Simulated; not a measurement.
# La2As4Ni2, PBE: a self-consistent calculation at fixed positions

Program: an electronic-structure code (development build), plane waves with its own PAW datasets. The cell is a known structure type with other elements put in, then strained and with its atoms displaced. It was generated, and needn't be a real material.

## Input

Lengths are in Å, energies in eV and positions fractional. Keys for the starting density, mixing and convergence are left out.

```yaml
crystal:
  lattice:
    - [3.838525, 0.02684, -0.097522]
    - [0.02684, 3.893828, 0.032365]
    - [-0.247842, 0.082253, 9.704329]
  atoms:
    - { symbol: La, position: [0.226933, 0.25032, 0.244093] }
    - { symbol: La, position: [0.747332, 0.743543, 0.759391] }
    - { symbol: As, position: [0.757985, 0.242899, 0.001129] }
    - { symbol: As, position: [0.251658, 0.736771, 0.007168] }
    - { symbol: As, position: [0.800519, 0.75166, 0.353379] }
    - { symbol: As, position: [0.238771, 0.236889, 0.650703] }
    - { symbol: Ni, position: [0.735604, 0.242384, 0.501697] }
    - { symbol: Ni, position: [0.229166, 0.744759, 0.511437] }
kpoints:
  mp_grid: { grid: [5, 5, 2], shift: [0.0, 0.5, 0.5] }
magnetization:
  spin_polarized: false
scf:
  occupations: { method: fermi_dirac }
  lower_state_search: "off"
hamiltonian:
  pseudopotentials: { kind: paw }
  xc: pbe
basis:
  ecutwfc: 420
```

## Result

- Free energy: -43609.9438 eV per cell, -5451.2430 eV per atom (its zero depends on the PAW datasets)
- Energy extrapolated to zero smearing: -43609.8278 eV per cell
- Valence electrons: 118
- k-points at the start of the run: 25
- Spin: not polarised

Electrons near each atom are the smooth valence density's integral over a sphere (radii in Å: La 1.40, As 1.40, Ni 1.38). The spheres may overlap, only waves up to 11 Å⁻¹ are summed, and the values aren't ionic charges.

| Atom | Electrons |
|---|---|
| La 1 | 8.45 |
| La 2 | 8.43 |
| As 3 | 14.15 |
| As 4 | 14.14 |
| As 5 | 14.53 |
| As 6 | 14.50 |
| Ni 7 | 17.89 |
| Ni 8 | 18.02 |

Long-wave Fourier components of the smooth valence density, as its integral over the cell times exp(-iG·r), in electrons:

| h k l | d, Å | Re | Im |
|---|---|---|---|
| 0 0 1 | 9.694 | -22.3 | 0.90 |
| 0 0 2 | 4.847 | 35.3 | -3.45 |
| 0 1 0 | 3.893 | 0.62 | 0.02 |
| 1 0 0 | 3.834 | 6.26 | -0.44 |
| 0 1 1 | 3.635 | 5.62 | 0.31 |
| 1 0 -1 | 3.630 | -10.2 | 3.02 |
| 0 1 -1 | 3.591 | -8.23 | -0.63 |
| 1 0 1 | 3.505 | 4.94 | -2.75 |
| 0 0 3 | 3.231 | 11.6 | 1.12 |
| 1 0 -2 | 3.085 | 21.6 | -1.29 |
| 0 1 2 | 3.061 | -18.1 | -0.27 |
| 0 1 -2 | 3.010 | 17.3 | 0.90 |
| 1 0 2 | 2.935 | -22.2 | 2.87 |
| 1 1 0 | 2.752 | 19.6 | 5.52 |

This state isn't known to be the ground state.
